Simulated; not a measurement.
# SiFe2V, PBE: a self-consistent calculation at fixed positions

Program: an electronic-structure code (development build), plane waves with its own PAW datasets. The cell matches entry 1539793 of the Crystallography Open Database, at 0.986 times its volume per atom.

## Input

Lengths are in Å, energies in eV and positions fractional. Keys for the starting density, mixing and convergence are left out.

```yaml
crystal:
  lattice:
    - [0.0, 2.801516, 2.801516]
    - [2.801516, 0.0, 2.801516]
    - [2.801516, 2.801516, 0.0]
  atoms:
    - { symbol: Si, position: [0.5, 0.5, 0.5] }
    - { symbol: Fe, position: [0.25, 0.25, 0.25] }
    - { symbol: Fe, position: [0.75, 0.75, 0.75] }
    - { symbol: V, position: [0.0, 0.0, 0.0] }
kpoints:
  mp_grid: { grid: [6, 6, 6], shift: [0.0, 0.0, 0.0] }
magnetization:
  spin_polarized: false
scf:
  occupations: { method: fermi_dirac }
  lower_state_search: "off"
hamiltonian:
  pseudopotentials: { kind: paw }
  xc: pbe
basis:
  ecutwfc: 420
```

## Result

- Free energy: -12511.1397 eV per cell, -3127.7849 eV per atom (its zero depends on the PAW datasets)
- Energy extrapolated to zero smearing: -12511.0522 eV per cell
- Valence electrons: 49
- k-points at the start of the run: 16
- Spin: not polarised

Electrons near each atom are the smooth valence density's integral over a sphere (radii in Å: Si 1.40, Fe 1.40, V 1.40). The spheres may overlap, only waves up to 11 Å⁻¹ are summed, and the values aren't ionic charges.

| Atom | Electrons |
|---|---|
| Si 1 | 4.04 |
| Fe 2 | 16.43 |
| Fe 3 | 16.43 |
| V 4 | 12.83 |

Long-wave Fourier components of the smooth valence density, as its integral over the cell times exp(-iG·r), in electrons:

| h k l | d, Å | Re | Im |
|---|---|---|---|
| 0 0 1 | 3.235 | 7.48 | 0.00 |
| 0 1 0 | 3.235 | 7.48 | 0.00 |
| 1 0 0 | 3.235 | 7.48 | 0.00 |
| 1 1 1 | 3.235 | 7.48 | 0.00 |
| 0 1 1 | 2.801 | -13.3 | 0.00 |
| 1 0 1 | 2.801 | -13.3 | 0.00 |
| 1 1 0 | 2.801 | -13.3 | 0.00 |
| 1 2 1 | 1.981 | 22.1 | 0.00 |
| 2 1 1 | 1.981 | 22.1 | 0.00 |
| 0 1 -1 | 1.981 | 22.1 | 0.00 |
| 1 0 -1 | 1.981 | 22.1 | 0.00 |
| 1 1 2 | 1.981 | 22.1 | 0.00 |
| 1 -1 0 | 1.981 | 22.1 | 0.00 |
| 0 1 2 | 1.689 | 4.68 | 0.00 |

This state isn't known to be the ground state.
